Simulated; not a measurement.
# TmO4, revPBE: a self-consistent calculation at fixed positions

Program: an electronic-structure code (development build), plane waves with its own PAW datasets. The system is an isolated atom, molecule or cluster in a periodic box.

## Input

Lengths are in Å, energies in eV and positions fractional. Keys for the starting density, mixing and convergence are left out.

```yaml
crystal:
  lattice:
    - [10.891453, 0.0, 0.0]
    - [0.0, 10.891453, 0.0]
    - [0.0, 0.0, 10.891453]
  atoms:
    - { symbol: Tm, position: [0.5, 0.5, 0.5], spin: 2 }
    - { symbol: O, position: [0.618828491, 0.618828491, 0.618828491] }
    - { symbol: O, position: [0.618828491, 0.381171509, 0.381171509] }
    - { symbol: O, position: [0.381171509, 0.618828491, 0.381171509] }
    - { symbol: O, position: [0.381171509, 0.381171509, 0.618828491] }
kpoints:
  mp_grid: { grid: [1, 1, 1], shift: [0.0, 0.0, 0.0] }
magnetization:
  spin_polarized: true
scf:
  occupations: { method: cold, width: 0.0167 }
hamiltonian:
  pseudopotentials: { kind: paw }
  xc: revpbe
basis:
  ecutwfc: 420
```

## Result

- Free energy: -15184.1531 eV per cell, -3036.8306 eV per atom (its zero depends on the PAW datasets)
- Energy extrapolated to zero smearing: -15184.1531 eV per cell
- Valence electrons: 47
- k-points at the start of the run: 1 (the crystal's symmetry wasn't imposed)
- Spin: collinear
- Total spin moment of the cell: about 7.0 μB

Electrons near each atom are the smooth valence density's integral over a sphere (radii in Å: Tm 1.40, O 0.95). The spheres may overlap, only waves up to 11 Å⁻¹ are summed, and the values aren't ionic charges. The spin moments are the program's own, from other spheres that don't overlap.

| Atom | Electrons | Spin moment, μB |
|---|---|---|
| Tm 1 | 20.82 | 1.81 |
| O 2 | 5.26 | 1.15 |
| O 3 | 5.27 | 1.13 |
| O 4 | 5.26 | 1.16 |
| O 5 | 5.27 | 1.13 |

Long-wave Fourier components of the smooth valence density, as its integral over the cell times exp(-iG·r), in electrons:

| h k l | d, Å | Re | Im |
|---|---|---|---|
| 0 0 1 | 10.892 | -39.1 | 0.00 |
| 0 1 0 | 10.892 | -39.1 | -0.03 |
| 1 0 0 | 10.892 | -39.1 | 0.00 |
| 0 1 1 | 7.701 | 33.4 | -0.01 |
| 0 1 -1 | 7.701 | 33.4 | -0.01 |
| 1 0 1 | 7.701 | 33.3 | 0.01 |
| 1 0 -1 | 7.701 | 33.4 | 0.00 |
| 1 1 0 | 7.701 | 33.4 | -0.01 |
| 1 -1 0 | 7.701 | 33.4 | 0.01 |
| 1 1 1 | 6.288 | -29.1 | -7.24 |
| 1 1 -1 | 6.288 | -29.2 | 7.33 |
| 1 -1 1 | 6.288 | -29.1 | 7.23 |
| 1 -1 -1 | 6.288 | -29.2 | -7.33 |
| 0 0 2 | 5.446 | 21.2 | -0.01 |

This state isn't known to be the ground state.
